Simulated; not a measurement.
# SiRb2F6, r2SCAN: a self-consistent calculation at fixed positions

Program: an electronic-structure code (development build), plane waves with its own PAW datasets. The cell is a known structure type with other elements put in, then strained and with its atoms displaced. It was generated, and needn't be a real material.

## Input

Lengths are in Å, energies in eV and positions fractional. Keys for the starting density, mixing and convergence are left out.

```yaml
crystal:
  lattice:
    - [-0.054454, 4.47355, 4.307304]
    - [4.29082, 0.019817, 4.233033]
    - [4.29936, 4.407819, 0.011277]
  atoms:
    - { symbol: Si, position: [0.017162, 0.018141, 0.986526] }
    - { symbol: Rb, position: [0.269531, 0.241107, 0.24141] }
    - { symbol: Rb, position: [0.709686, 0.765276, 0.752633] }
    - { symbol: F, position: [0.755249, 0.187471, 0.235008] }
    - { symbol: F, position: [0.194292, 0.803946, 0.189161] }
    - { symbol: F, position: [0.199663, 0.820338, 0.789137] }
    - { symbol: F, position: [0.801413, 0.25475, 0.780546] }
    - { symbol: F, position: [0.161936, 0.242807, 0.794369] }
    - { symbol: F, position: [0.778943, 0.805609, 0.200987] }
kpoints:
  mp_grid: { grid: [4, 4, 4], shift: [0.5, 0.5, 0.0] }
magnetization:
  spin_polarized: false
scf:
  occupations: { method: fermi_dirac }
  lower_state_search: "off"
hamiltonian:
  pseudopotentials: { kind: paw }
  xc: r2scan
basis:
  ecutwfc: 500
```

## Result

- Free energy: -12065.6117 eV per cell, -1340.6235 eV per atom (its zero depends on the PAW datasets)
- Energy extrapolated to zero smearing: -12065.6117 eV per cell
- Valence electrons: 64
- k-points at the start of the run: 32
- Spin: not polarised

Electrons near each atom are the smooth valence density's integral over a sphere (radii in Å: Si 1.40, Rb 1.40, F 0.96). The spheres may overlap, only waves up to 11 Å⁻¹ are summed, and the values aren't ionic charges.

| Atom | Electrons |
|---|---|
| Si 1 | 6.70 |
| Rb 2 | 7.45 |
| Rb 3 | 7.45 |
| F 4 | 6.75 |
| F 5 | 6.81 |
| F 6 | 6.80 |
| F 7 | 6.76 |
| F 8 | 6.86 |
| F 9 | 6.73 |

Long-wave Fourier components of the smooth valence density, as the integral over the cell of the density times exp(-iG·r), in electrons:

| h k l | d, Å | Re | Im |
|---|---|---|---|
| 1 0 0 | 5.083 | 10.8 | 1.09 |
| 1 1 1 | 4.999 | 17.7 | -0.15 |
| 0 0 1 | 4.983 | 12.2 | 0.35 |
| 0 1 0 | 4.968 | 12.8 | -1.15 |
| 1 0 1 | 4.430 | 4.84 | 1.21 |
| 0 1 1 | 4.322 | 4.48 | -1.81 |
| 1 1 0 | 4.264 | 3.77 | -1.94 |
| 1 -1 0 | 3.110 | 0.80 | 0.89 |
| 2 1 1 | 3.102 | 3.39 | 1.27 |
| 1 1 2 | 3.078 | 3.16 | 1.56 |
| 1 0 -1 | 3.058 | 1.32 | -4.46 |
| 0 1 -1 | 3.042 | 0.73 | 4.46 |
| 1 2 1 | 3.013 | 2.10 | -1.66 |
| 2 0 1 | 2.682 | 0.34 | 1.26 |

This state isn't known to be the ground state.
